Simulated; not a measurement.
# Sr4Cu2O6, r2SCAN +U: a self-consistent calculation at fixed positions

Program: an electronic-structure code (development build), plane waves with its own PAW datasets. The cell matches entry 2002247 of the Crystallography Open Database, at 1.035 times its volume per atom.

## Input

Lengths are in Å, energies in eV and positions fractional. Keys for the starting density, mixing and convergence are left out.

```yaml
crystal:
  lattice:
    - [0.0, 0.0, 3.52539008]
    - [-12.83505002, 3.95733888, 0.0]
    - [6.41752501, 1.97866944, -1.76269504]
  atoms:
    - { symbol: Sr, position: [0.4262, 0.0738, 0.8524] }
    - { symbol: Sr, position: [0.9262, 0.5738, 0.8524] }
    - { symbol: Sr, position: [0.0738, 0.4262, 0.1476] }
    - { symbol: Sr, position: [0.5738, 0.9262, 0.1476] }
    - { symbol: Cu, position: [0.25, 0.25, 0.5] }
    - { symbol: Cu, position: [0.75, 0.75, 0.5] }
    - { symbol: O, position: [0.327, 0.173, 0.654] }
    - { symbol: O, position: [0.827, 0.673, 0.654] }
    - { symbol: O, position: [0.173, 0.327, 0.346] }
    - { symbol: O, position: [0.673, 0.827, 0.346] }
    - { symbol: O, position: [0.0, 0.0, 0.0] }
    - { symbol: O, position: [0.5, 0.5, 0.0] }
kpoints:
  mp_grid: { grid: [6, 3, 5], shift: [0.5, 0.5, 0.0] }
magnetization:
  spin_polarized: true
scf:
  occupations: { method: fermi_dirac, width: 0.0109 }
hamiltonian:
  pseudopotentials: { kind: paw }
  xc: r2scan
  hubbard:
    projectors: all-electron-ortho-atomic
    sites: [{ species: Cu, l: d, u: 6.64, j: 0.87 }]
basis:
  ecutwfc: 500
```

## Result

- Free energy: -30904.5382 eV per cell, -2575.3782 eV per atom (its zero depends on the PAW datasets)
- Energy extrapolated to zero smearing: -30904.5382 eV per cell
- Valence electrons: 114
- k-points at the start of the run: 45 (the crystal's symmetry wasn't imposed)
- Spin: collinear
- Total spin moment of the cell: about 0.0 μB

Electrons near each atom are the smooth valence density's integral over a sphere (radii in Å: Sr 1.40, Cu 1.40, O 0.95). The spheres may overlap, only waves up to 11 Å⁻¹ are summed, and the values aren't ionic charges. The spin moments are the program's own, from other spheres that don't overlap.

| Atom | Electrons | Spin moment, μB |
|---|---|---|
| Sr 1 | 8.09 | 0.00 |
| Sr 2 | 8.09 | 0.00 |
| Sr 3 | 8.09 | 0.00 |
| Sr 4 | 8.09 | 0.00 |
| Cu 5 | 18.95 | 0.58 |
| Cu 6 | 18.95 | -0.58 |
| O 7 | 5.66 | 0.07 |
| O 8 | 5.66 | -0.07 |
| O 9 | 5.66 | 0.07 |
| O 10 | 5.66 | -0.07 |
| O 11 | 5.70 | 0.00 |
| O 12 | 5.70 | 0.00 |

Long-wave Fourier components of the smooth valence density, as its integral over the cell times exp(-iG·r), in electrons:

| h k l | d, Å | Re | Im |
|---|---|---|---|
| 0 2 -1 | 6.418 | 29.5 | 0.00 |
| 0 0 1 | 3.782 | -18.7 | 0.00 |
| 0 2 0 | 3.782 | -18.7 | 0.00 |
| 1 1 -1 | 3.400 | 38.6 | 0.00 |
| 1 -1 0 | 3.400 | 38.6 | 0.00 |
| 0 4 -2 | 3.209 | 7.72 | 0.00 |
| 0 2 -2 | 2.905 | -18.8 | 0.00 |
| 0 4 -1 | 2.905 | -18.8 | 0.00 |
| 1 3 -2 | 2.721 | 35.0 | 0.00 |
| 1 -3 1 | 2.721 | 35.0 | 0.00 |
| 1 1 0 | 2.632 | -51.2 | 0.00 |
| 1 -1 -1 | 2.632 | -51.2 | 0.00 |
| 1 1 -2 | 2.435 | -8.84 | 0.00 |
| 1 3 -1 | 2.435 | -8.84 | 0.00 |

This state isn't known to be the ground state.
